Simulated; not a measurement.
# Nb4Er2, PBEsol: a self-consistent calculation at fixed positions

Program: an electronic-structure code (development build), plane waves with its own PAW datasets. The cell is a known structure type with other elements put in, at an estimated volume. It was generated, and needn't be a real material.

## Input

Lengths are in Å, energies in eV and positions fractional. Keys for the starting density, mixing and convergence are left out.

```yaml
crystal:
  lattice:
    - [0.0, 3.89087767, 3.89087767]
    - [3.89087767, 0.0, 3.89087767]
    - [3.89087767, 3.89087767, 0.0]
  atoms:
    - { symbol: Nb, position: [0.625, 0.625, 0.625] }
    - { symbol: Nb, position: [0.125, 0.625, 0.625] }
    - { symbol: Nb, position: [0.625, 0.625, 0.125] }
    - { symbol: Nb, position: [0.625, 0.125, 0.625] }
    - { symbol: Er, position: [0.0, 0.0, 0.0] }
    - { symbol: Er, position: [0.25, 0.25, 0.25] }
kpoints:
  mp_grid: { grid: [4, 4, 4], shift: [0.0, 0.0, 0.0] }
magnetization:
  spin_polarized: false
scf:
  occupations: { method: fermi_dirac, width: 0.0141 }
  lower_state_search: "off"
hamiltonian:
  pseudopotentials: { kind: paw }
  xc: pbesol
basis:
  ecutwfc: 420
```

## Result

- Free energy: -41923.9606 eV per cell, -6987.3268 eV per atom (its zero depends on the PAW datasets)
- Energy extrapolated to zero smearing: -41923.9366 eV per cell
- Valence electrons: 96
- k-points at the start of the run: 8
- Spin: not polarised

Electrons near each atom are the smooth valence density's integral over a sphere (radii in Å: Nb 1.40, Er 1.40). The spheres may overlap, only waves up to 11 Å⁻¹ are summed, and the values aren't ionic charges.

| Atom | Electrons |
|---|---|
| Nb 1 | 11.68 |
| Nb 2 | 11.68 |
| Nb 3 | 11.68 |
| Nb 4 | 11.68 |
| Er 5 | 20.20 |
| Er 6 | 20.20 |

Long-wave Fourier components of the smooth valence density, as its integral over the cell times exp(-iG·r), in electrons:

| h k l | d, Å | Re | Im |
|---|---|---|---|
| 0 0 1 | 4.493 | 4.32 | -4.32 |
| 0 1 0 | 4.493 | 4.32 | -4.32 |
| 1 0 0 | 4.493 | 4.32 | -4.32 |
| 1 1 1 | 4.493 | 4.32 | 4.32 |
| 0 1 -1 | 2.751 | 27.5 | 0.00 |
| 1 0 -1 | 2.751 | 27.5 | 0.00 |
| 1 1 2 | 2.751 | 27.5 | 0.00 |
| 1 -1 0 | 2.751 | 27.5 | 0.00 |
| 1 2 1 | 2.751 | 27.5 | 0.00 |
| 2 1 1 | 2.751 | 27.5 | 0.00 |
| 0 1 2 | 2.346 | 18.9 | 18.9 |
| 0 2 1 | 2.346 | 18.9 | 18.9 |
| 1 0 2 | 2.346 | 18.9 | 18.9 |
| 1 1 -1 | 2.346 | 18.9 | -18.9 |

This state isn't known to be the ground state.
